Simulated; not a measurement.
# MgCl2O2H4, RPBE: a self-consistent calculation at fixed positions

Program: an electronic-structure code (development build), plane waves with its own PAW datasets. The cell matches entry 2103098 of the Crystallography Open Database, at 0.962 times its volume per atom.

## Input

Lengths are in Å, energies in eV and positions fractional. Keys for the starting density, mixing and convergence are left out.

```yaml
crystal:
  lattice:
    - [3.64733599, 4.22042532, 0.0]
    - [3.64733599, -4.22042532, 0.0]
    - [0.56102533, 0.0, -3.55825787]
  atoms:
    - { symbol: Mg, position: [0.0, 0.0, 0.0] }
    - { symbol: Cl, position: [0.2441, 0.2441, 0.4297] }
    - { symbol: Cl, position: [0.7559, 0.7559, 0.5703] }
    - { symbol: O, position: [0.2363, 0.7637, 0.0] }
    - { symbol: O, position: [0.7637, 0.2363, 0.0] }
    - { symbol: H, position: [0.3723, 0.7697, 0.8696] }
    - { symbol: H, position: [0.2303, 0.6277, 0.1304] }
    - { symbol: H, position: [0.6277, 0.2303, 0.1304] }
    - { symbol: H, position: [0.7697, 0.3723, 0.8696] }
kpoints:
  mp_grid: { grid: [4, 4, 5], shift: [0.5, 0.5, 0.0] }
magnetization:
  spin_polarized: false
scf:
  occupations: { method: fermi_dirac }
  lower_state_search: "off"
hamiltonian:
  pseudopotentials: { kind: paw }
  xc: rpbe
basis:
  ecutwfc: 420
```

## Result

- Free energy: -5299.9724 eV per cell, -588.8858 eV per atom (its zero depends on the PAW datasets)
- Energy extrapolated to zero smearing: -5299.9724 eV per cell
- Valence electrons: 40
- k-points at the start of the run: 26
- Spin: not polarised

Electrons near each atom are the smooth valence density's integral over a sphere (radii in Å: Mg 1.40, Cl 1.28, O 0.95, H 0.66). The spheres may overlap, only waves up to 11 Å⁻¹ are summed, and the values aren't ionic charges.

| Atom | Electrons |
|---|---|
| Mg 1 | 9.32 |
| Cl 2 | 6.31 |
| Cl 3 | 6.31 |
| O 4 | 6.30 |
| O 5 | 6.30 |
| H 6 | 1.44 |
| H 7 | 1.44 |
| H 8 | 1.44 |
| H 9 | 1.44 |

Long-wave Fourier components of the smooth valence density, as its integral over the cell times exp(-iG·r), in electrons:

| h k l | d, Å | Re | Im |
|---|---|---|---|
| 0 1 0 | 5.480 | 9.15 | 0.00 |
| 1 0 0 | 5.480 | 9.15 | 0.00 |
| 1 -1 0 | 4.220 | 5.52 | 0.00 |
| 1 1 0 | 3.603 | 10.2 | 0.00 |
| 0 0 1 | 3.558 | 11.1 | 0.00 |
| 0 1 1 | 3.160 | 3.86 | 0.00 |
| 1 0 1 | 3.160 | 3.86 | 0.00 |
| 0 1 -1 | 2.835 | 10.1 | 0.00 |
| 1 0 -1 | 2.835 | 10.1 | 0.00 |
| 1 1 1 | 2.755 | 22.6 | 0.00 |
| 0 2 0 | 2.740 | -8.84 | 0.00 |
| 2 0 0 | 2.740 | -8.84 | 0.00 |
| 1 -1 1 | 2.720 | -8.24 | 0.00 |
| 1 -1 -1 | 2.720 | -8.24 | 0.00 |

This state isn't known to be the ground state.
